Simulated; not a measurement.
# NH3, PBE: a self-consistent calculation at fixed positions

Program: an electronic-structure code (development build), plane waves with its own PAW datasets. The system is an isolated atom, molecule or cluster in a periodic box.

## Input

Lengths are in Å, energies in eV and positions fractional. Keys for the starting density, mixing and convergence are left out.

```yaml
crystal:
  lattice:
    - [10.793238, 0.0, 0.0]
    - [0.0, 10.468784, 0.0]
    - [0.0, 0.0, 9.909961]
  atoms:
    - { symbol: "N", position: [0.503125829, 0.509657287, 0.522022247] }
    - { symbol: H, position: [0.5767298, 0.436388423, 0.539003629] }
    - { symbol: H, position: [0.4232702, 0.469762781, 0.496716313] }
    - { symbol: H, position: [0.526096573, 0.563611577, 0.460996371] }
kpoints:
  mp_grid: { grid: [1, 1, 1], shift: [0.0, 0.0, 0.0] }
magnetization:
  spin_polarized: false
scf:
  occupations: { method: gaussian, width: 0.0183 }
  lower_state_search: "off"
hamiltonian:
  pseudopotentials: { kind: paw }
  xc: pbe
basis:
  ecutwfc: 420
```

## Result

- Free energy: -431.7074 eV per cell, -107.9268 eV per atom (its zero depends on the PAW datasets)
- Energy extrapolated to zero smearing: -431.7074 eV per cell
- Valence electrons: 8
- k-points at the start of the run: 1
- Spin: not polarised

Electrons near each atom are the smooth valence density's integral over a sphere (radii in Å: N 1.02, H 0.66). The spheres may overlap, only waves up to 11 Å⁻¹ are summed, and the values aren't ionic charges.

| Atom | Electrons |
|---|---|
| N 1 | 5.54 |
| H 2 | 0.79 |
| H 3 | 1.01 |
| H 4 | 1.31 |

Long-wave Fourier components of the smooth valence density, as its integral over the cell times exp(-iG·r), in electrons:

| h k l | d, Å | Re | Im |
|---|---|---|---|
| 1 0 0 | 10.793 | -7.55 | 0.23 |
| 0 1 0 | 10.469 | -7.56 | 0.19 |
| 0 0 1 | 9.910 | -7.53 | 0.77 |
| 1 1 0 | 7.515 | 7.17 | -0.42 |
| 1 -1 0 | 7.515 | 7.12 | 0.03 |
| 1 0 1 | 7.300 | 7.06 | -0.93 |
| 1 0 -1 | 7.300 | 7.17 | 0.51 |
| 0 1 1 | 7.197 | 7.16 | -0.91 |
| 0 1 -1 | 7.197 | 7.09 | 0.55 |
| 1 1 1 | 5.988 | -6.73 | 1.11 |
| 1 1 -1 | 5.988 | -6.79 | -0.34 |
| 1 -1 1 | 5.988 | -6.64 | 0.62 |
| 1 -1 -1 | 5.988 | -6.80 | -0.68 |
| 2 0 0 | 5.397 | 6.38 | -0.41 |

This state isn't known to be the ground state.
